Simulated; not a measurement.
# YB6, PBE: a self-consistent calculation at fixed positions

Program: an electronic-structure code (development build), plane waves with its own PAW datasets. The cell is strained, with displaced atoms. It was generated, and needn't be a real material.

## Input

Lengths are in Å, energies in eV and positions fractional. Keys for the starting density, mixing and convergence are left out.

```yaml
crystal:
  lattice:
    - [4.07323, -0.007711, 0.001486]
    - [-0.007711, 4.089982, -0.001431]
    - [0.001486, -0.001431, 4.074893]
  atoms:
    - { symbol: "Y", position: [0.998416, 0.971098, 0.964908] }
    - { symbol: B, position: [0.49019, 0.477233, 0.254791] }
    - { symbol: B, position: [0.499392, 0.503746, 0.818027] }
    - { symbol: B, position: [0.140502, 0.485406, 0.505306] }
    - { symbol: B, position: [0.796488, 0.522365, 0.531399] }
    - { symbol: B, position: [0.494719, 0.230629, 0.534404] }
    - { symbol: B, position: [0.48587, 0.810663, 0.432692] }
kpoints:
  mp_grid: { grid: [5, 5, 5], shift: [0.5, 0.5, 0.0] }
magnetization:
  spin_polarized: false
scf:
  occupations: { method: gaussian, width: 0.0161 }
  lower_state_search: "off"
hamiltonian:
  pseudopotentials: { kind: paw }
  xc: pbe
basis:
  ecutwfc: 420
```

## Result

- Free energy: -4784.0807 eV per cell, -683.4401 eV per atom (its zero depends on the PAW datasets)
- Energy extrapolated to zero smearing: -4784.0805 eV per cell
- Valence electrons: 29
- k-points at the start of the run: 63
- Spin: not polarised

Electrons near each atom are the smooth valence density's integral over a sphere (radii in Å: Y 1.40, B 1.15). The spheres may overlap, only waves up to 11 Å⁻¹ are summed, and the values aren't ionic charges.

| Atom | Electrons |
|---|---|
| Y 1 | 8.79 |
| B 2 | 4.00 |
| B 3 | 3.45 |
| B 4 | 3.64 |
| B 5 | 4.04 |
| B 6 | 3.89 |
| B 7 | 3.42 |

Long-wave Fourier components of the smooth valence density, as its integral over the cell times exp(-iG·r), in electrons:

| h k l | d, Å | Re | Im |
|---|---|---|---|
| 0 1 0 | 4.090 | -0.24 | 0.98 |
| 0 0 1 | 4.075 | -0.25 | 1.44 |
| 1 0 0 | 4.073 | 0.75 | 0.09 |
| 1 -1 0 | 2.892 | 5.88 | -1.45 |
| 0 1 -1 | 2.888 | 5.98 | 0.29 |
| 0 1 1 | 2.886 | 6.61 | 1.81 |
| 1 0 1 | 2.882 | 5.21 | 1.59 |
| 1 1 0 | 2.881 | 5.38 | 1.01 |
| 1 0 -1 | 2.880 | 5.91 | -1.74 |
| 1 -1 1 | 2.359 | 5.92 | 0.54 |
| 1 -1 -1 | 2.357 | 4.35 | -1.01 |
| 1 1 1 | 2.352 | 5.03 | 1.40 |
| 1 1 -1 | 2.352 | 5.76 | 0.14 |
| 0 2 0 | 2.045 | 4.13 | 1.41 |

This state isn't known to be the ground state.
